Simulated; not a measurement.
# Cs2I6Na2, r2SCAN0: a self-consistent calculation at fixed positions

Program: an electronic-structure code (development build), plane waves with its own PAW datasets. The cell is a known structure type with other elements put in, at an estimated volume. It was generated, and needn't be a real material.

## Input

Lengths are in Å, energies in eV and positions fractional. Keys for the starting density, mixing and convergence are left out.

```yaml
crystal:
  lattice:
    - [8.199471, 0.0, 0.0]
    - [-4.099736, 7.100952, 0.0]
    - [0.0, 0.0, 6.966047]
  atoms:
    - { symbol: Cs, position: [0.3333, 0.6667, 0.75] }
    - { symbol: Cs, position: [0.6666, 0.3333, 0.25] }
    - { symbol: I, position: [0.1653, 0.8347, 0.25] }
    - { symbol: I, position: [0.3306, 0.1653, 0.75] }
    - { symbol: I, position: [0.1653, 0.3306, 0.25] }
    - { symbol: I, position: [0.8347, 0.1653, 0.75] }
    - { symbol: I, position: [0.6694, 0.8347, 0.25] }
    - { symbol: I, position: [0.8347, 0.6694, 0.75] }
    - { symbol: Na, position: [0.0, 0.0, 0.0] }
    - { symbol: Na, position: [0.0, 0.0, 0.5] }
kpoints:
  mp_grid: { grid: [2, 2, 2], shift: [0, 0, 0] }
magnetization:
  spin_polarized: false
scf:
  occupations: { method: fermi_dirac }
hamiltonian:
  pseudopotentials: { kind: paw }
  xc: r2scan0
basis:
  ecutwfc: 500
```

## Result

The hybrid ran on the mesh above. Its free energy and density were then corrected to a 3×3×3 mesh, by adding the change that an r2SCAN run showed between the two meshes.

- Free energy: -59528.4263 eV per cell, -5952.8426 eV per atom (its zero depends on the PAW datasets)
- Valence electrons: 138
- k-points at the start of the run: 6
- Spin: not polarised

Electrons near each atom are the smooth valence density's integral over a sphere (radii in Å: Cs 1.40, I 1.40, Na 1.40). The spheres may overlap, only waves up to 11 Å⁻¹ are summed, and the values aren't ionic charges.

| Atom | Electrons |
|---|---|
| Cs 1 | 6.66 |
| Cs 2 | 6.66 |
| I 3 | 15.08 |
| I 4 | 15.08 |
| I 5 | 15.08 |
| I 6 | 15.08 |
| I 7 | 15.08 |
| I 8 | 15.08 |
| Na 9 | 8.44 |
| Na 10 | 8.44 |

Long-wave Fourier components of the smooth valence density, as its integral over the cell times exp(-iG·r), in electrons:

| h k l | d, Å | Re | Im |
|---|---|---|---|
| 0 1 0 | 7.101 | 25.8 | 0.00 |
| 1 0 0 | 7.101 | 25.8 | 0.00 |
| 1 -1 0 | 7.101 | 25.8 | 0.00 |
| 0 1 1 | 4.973 | 13.6 | 0.00 |
| 0 1 -1 | 4.973 | -13.6 | 0.00 |
| 1 0 1 | 4.973 | -13.6 | 0.00 |
| 1 0 -1 | 4.973 | 13.6 | 0.00 |
| 1 -1 1 | 4.973 | 13.6 | 0.00 |
| 1 -1 -1 | 4.973 | -13.6 | 0.00 |
| 1 -2 0 | 4.100 | -0.97 | 0.00 |
| 1 1 0 | 4.100 | -0.97 | 0.00 |
| 2 -1 0 | 4.100 | -0.97 | 0.01 |
| 0 2 0 | 3.550 | -24.5 | 0.00 |
| 2 0 0 | 3.550 | -24.5 | 0.00 |

This state isn't known to be the ground state.
